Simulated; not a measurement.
# O8Ni4Na4, PBE: a self-consistent calculation at fixed positions

Program: an electronic-structure code (development build), plane waves with its own PAW datasets. The cell is strained, with displaced atoms. It was generated, and needn't be a real material.

## Input

Lengths are in Å, energies in eV and positions fractional. Keys for the starting density, mixing and convergence are left out.

```yaml
crystal:
  lattice:
    - [0.679152, 1.475722, 5.198475]
    - [5.356598, -2.904036, -0.045234]
    - [0.023565, 5.85199, 0.010717]
  atoms:
    - { symbol: O, position: [0.816576, 0.393559, 0.235041] }
    - { symbol: O, position: [0.802249, 0.822875, 0.236641] }
    - { symbol: O, position: [0.802424, 0.399816, 0.764163] }
    - { symbol: O, position: [0.779242, 0.874007, 0.718517] }
    - { symbol: O, position: [0.219478, 0.091426, 0.259925] }
    - { symbol: O, position: [0.151742, 0.608403, 0.26447] }
    - { symbol: O, position: [0.222486, 0.112471, 0.746329] }
    - { symbol: O, position: [0.222311, 0.598699, 0.725753] }
    - { symbol: Ni, position: [0.008775, 0.996073, 0.002066] }
    - { symbol: Ni, position: [0.003991, 0.515603, 0.007745] }
    - { symbol: Ni, position: [0.965573, 0.025614, 0.527559] }
    - { symbol: Ni, position: [0.983763, 0.530536, 0.527638] }
    - { symbol: Na, position: [0.506633, 0.241872, 0.51506] }
    - { symbol: Na, position: [0.501911, 0.721953, 0.451721] }
    - { symbol: Na, position: [0.467434, 0.232092, 0.991607] }
    - { symbol: Na, position: [0.502965, 0.778684, 0.993664] }
kpoints:
  mp_grid: { grid: [4, 4, 4], shift: [0.0, 0.0, 0.0] }
magnetization:
  spin_polarized: false
scf:
  occupations: { method: fermi_dirac }
  lower_state_search: "off"
hamiltonian:
  pseudopotentials: { kind: paw }
  xc: pbe
basis:
  ecutwfc: 420
```

## Result

- Free energy: -33839.1003 eV per cell, -2114.9438 eV per atom (its zero depends on the PAW datasets)
- Energy extrapolated to zero smearing: -33838.8725 eV per cell
- Valence electrons: 156
- k-points at the start of the run: 36
- Spin: not polarised

Electrons near each atom are the smooth valence density's integral over a sphere (radii in Å: O 0.95, Ni 1.38, Na 1.40). The spheres may overlap, only waves up to 11 Å⁻¹ are summed, and the values aren't ionic charges.

| Atom | Electrons |
|---|---|
| O 1 | 5.60 |
| O 2 | 5.64 |
| O 3 | 5.65 |
| O 4 | 5.65 |
| O 5 | 5.61 |
| O 6 | 5.71 |
| O 7 | 5.60 |
| O 8 | 5.62 |
| Ni 9 | 17.53 |
| Ni 10 | 18.87 |
| Ni 11 | 18.08 |
| Ni 12 | 18.41 |
| Na 13 | 8.59 |
| Na 14 | 8.75 |
| Na 15 | 8.63 |
| Na 16 | 8.68 |

Long-wave Fourier components of the smooth valence density, as its integral over the cell times exp(-iG·r), in electrons:

| h k l | d, Å | Re | Im |
|---|---|---|---|
| 0 1 0 | 5.329 | -0.81 | 4.57 |
| 1 0 0 | 5.201 | 45.2 | 2.79 |
| 0 1 -1 | 5.030 | -2.31 | -1.40 |
| 0 0 1 | 4.925 | -0.60 | 3.55 |
| 1 0 1 | 4.260 | 0.24 | -4.15 |
| 1 -1 1 | 4.012 | -2.73 | -3.44 |
| 1 1 0 | 3.970 | -8.17 | 1.87 |
| 1 -1 0 | 3.515 | -0.54 | -4.79 |
| 1 1 -1 | 3.317 | -0.64 | -5.27 |
| 1 0 -1 | 3.142 | 0.64 | -6.92 |
| 0 2 -1 | 3.039 | 0.91 | 6.00 |
| 0 1 1 | 2.970 | 6.35 | 1.75 |
| 1 1 1 | 2.905 | -7.15 | -1.29 |
| 1 -1 2 | 2.819 | -2.24 | 1.52 |

This state isn't known to be the ground state.
